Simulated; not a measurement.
# YCd, PBE: a self-consistent calculation at fixed positions

Program: an electronic-structure code (development build), plane waves with its own PAW datasets. The cell is a known structure type with other elements put in, at an estimated volume. It was generated, and needn't be a real material.

## Input

Lengths are in Å, energies in eV and positions fractional. Keys for the starting density, mixing and convergence are left out.

```yaml
crystal:
  lattice:
    - [4.03767, 0.0, 0.0]
    - [0.0, 4.03767, 0.0]
    - [0.0, 0.0, 4.03767]
  atoms:
    - { symbol: "Y", position: [0.0, 0.0, 0.0] }
    - { symbol: Cd, position: [0.5, 0.5, 0.5] }
kpoints:
  mp_grid: { grid: [5, 5, 5], shift: [0.5, 0.5, 0.5] }
magnetization:
  spin_polarized: false
scf:
  occupations: { method: fermi_dirac }
  lower_state_search: "off"
hamiltonian:
  pseudopotentials: { kind: paw }
  xc: pbe
basis:
  ecutwfc: 420
```

## Result

- Free energy: -12103.5038 eV per cell, -6051.7519 eV per atom (its zero depends on the PAW datasets)
- Energy extrapolated to zero smearing: -12103.4680 eV per cell
- Valence electrons: 31
- k-points at the start of the run: 10
- Spin: not polarised

Electrons near each atom are the smooth valence density's integral over a sphere (radii in Å: Y 1.40, Cd 1.40). The spheres may overlap, only waves up to 11 Å⁻¹ are summed, and the values aren't ionic charges.

| Atom | Electrons |
|---|---|
| Y 1 | 8.65 |
| Cd 2 | 18.67 |

Long-wave Fourier components of the smooth valence density, as its integral over the cell times exp(-iG·r), in electrons:

| h k l | d, Å | Re | Im |
|---|---|---|---|
| 0 0 1 | 4.038 | -9.04 | 0.00 |
| 0 1 0 | 4.038 | -9.04 | 0.00 |
| 1 0 0 | 4.038 | -9.04 | 0.00 |
| 0 1 1 | 2.855 | 17.8 | 0.00 |
| 0 1 -1 | 2.855 | 17.8 | 0.00 |
| 1 0 1 | 2.855 | 17.8 | 0.00 |
| 1 0 -1 | 2.855 | 17.8 | 0.00 |
| 1 1 0 | 2.855 | 17.8 | 0.00 |
| 1 -1 0 | 2.855 | 17.8 | 0.00 |
| 1 1 1 | 2.331 | -7.06 | 0.00 |
| 1 1 -1 | 2.331 | -7.06 | 0.00 |
| 1 -1 1 | 2.331 | -7.06 | 0.00 |
| 1 -1 -1 | 2.331 | -7.06 | 0.00 |
| 0 0 2 | 2.019 | 12.3 | 0.00 |

This state isn't known to be the ground state.
